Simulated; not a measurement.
# Co4Mg4Pr4, PBE: a self-consistent calculation at fixed positions

Program: an electronic-structure code (development build), plane waves with its own PAW datasets. The cell is a known structure type with other elements put in, at an estimated volume. It was generated, and needn't be a real material.

## Input

Lengths are in Å, energies in eV and positions fractional. Keys for the starting density, mixing and convergence are left out.

```yaml
crystal:
  lattice:
    - [7.225356, 0.0, 0.0]
    - [0.0, 4.165078, 0.0]
    - [0.0, 0.0, 8.705732]
  atoms:
    - { symbol: Co, position: [0.2516, 0.25, 0.3715] }
    - { symbol: Co, position: [0.2484, 0.75, 0.8715] }
    - { symbol: Co, position: [0.7516, 0.25, 0.1285] }
    - { symbol: Co, position: [0.7484, 0.75, 0.6285] }
    - { symbol: Mg, position: [0.1349, 0.25, 0.0564] }
    - { symbol: Mg, position: [0.3651, 0.75, 0.5564] }
    - { symbol: Mg, position: [0.6349, 0.25, 0.4436] }
    - { symbol: Mg, position: [0.8651, 0.75, 0.9436] }
    - { symbol: Pr, position: [0.0366, 0.25, 0.6788] }
    - { symbol: Pr, position: [0.4634, 0.75, 0.1788] }
    - { symbol: Pr, position: [0.5366, 0.25, 0.8212] }
    - { symbol: Pr, position: [0.9634, 0.75, 0.3212] }
kpoints:
  mp_grid: { grid: [3, 4, 2], shift: [0.0, 0.0, 0.5] }
magnetization:
  spin_polarized: false
scf:
  occupations: { method: fermi_dirac, width: 0.1139 }
  lower_state_search: "off"
hamiltonian:
  pseudopotentials: { kind: paw }
  xc: pbe
basis:
  ecutwfc: 420
```

## Result

- Free energy: -55937.2202 eV per cell, -4661.4350 eV per atom (its zero depends on the PAW datasets)
- Energy extrapolated to zero smearing: -55936.1818 eV per cell
- Valence electrons: 160
- k-points at the start of the run: 6
- Spin: not polarised

Electrons near each atom are the smooth valence density's integral over a sphere (radii in Å: Co 1.39, Mg 1.40, Pr 1.40). The spheres may overlap, only waves up to 11 Å⁻¹ are summed, and the values aren't ionic charges.

| Atom | Electrons |
|---|---|
| Co 1 | 16.47 |
| Co 2 | 16.47 |
| Co 3 | 16.47 |
| Co 4 | 16.47 |
| Mg 5 | 9.02 |
| Mg 6 | 9.02 |
| Mg 7 | 9.02 |
| Mg 8 | 9.02 |
| Pr 9 | 10.43 |
| Pr 10 | 10.43 |
| Pr 11 | 10.43 |
| Pr 12 | 10.43 |

Long-wave Fourier components of the smooth valence density, as its integral over the cell times exp(-iG·r), in electrons:

| h k l | d, Å | Re | Im |
|---|---|---|---|
| 1 0 1 | 5.560 | 5.68 | 0.00 |
| 1 0 -1 | 5.560 | 5.68 | 0.00 |
| 0 0 2 | 4.353 | 1.38 | 0.00 |
| 0 1 1 | 3.757 | -24.8 | 0.00 |
| 0 1 -1 | 3.757 | 24.8 | 0.00 |
| 1 0 2 | 3.728 | 35.3 | 0.00 |
| 1 0 -2 | 3.728 | -35.3 | 0.00 |
| 2 0 0 | 3.613 | -33.7 | 0.00 |
| 2 0 1 | 3.337 | 0.72 | 0.00 |
| 2 0 -1 | 3.337 | -0.72 | 0.00 |
| 1 1 1 | 3.333 | 18.3 | 0.00 |
| 1 1 -1 | 3.333 | 18.3 | 0.00 |
| 1 -1 1 | 3.333 | -18.3 | 0.00 |
| 1 -1 -1 | 3.333 | -18.3 | 0.00 |

This state isn't known to be the ground state.
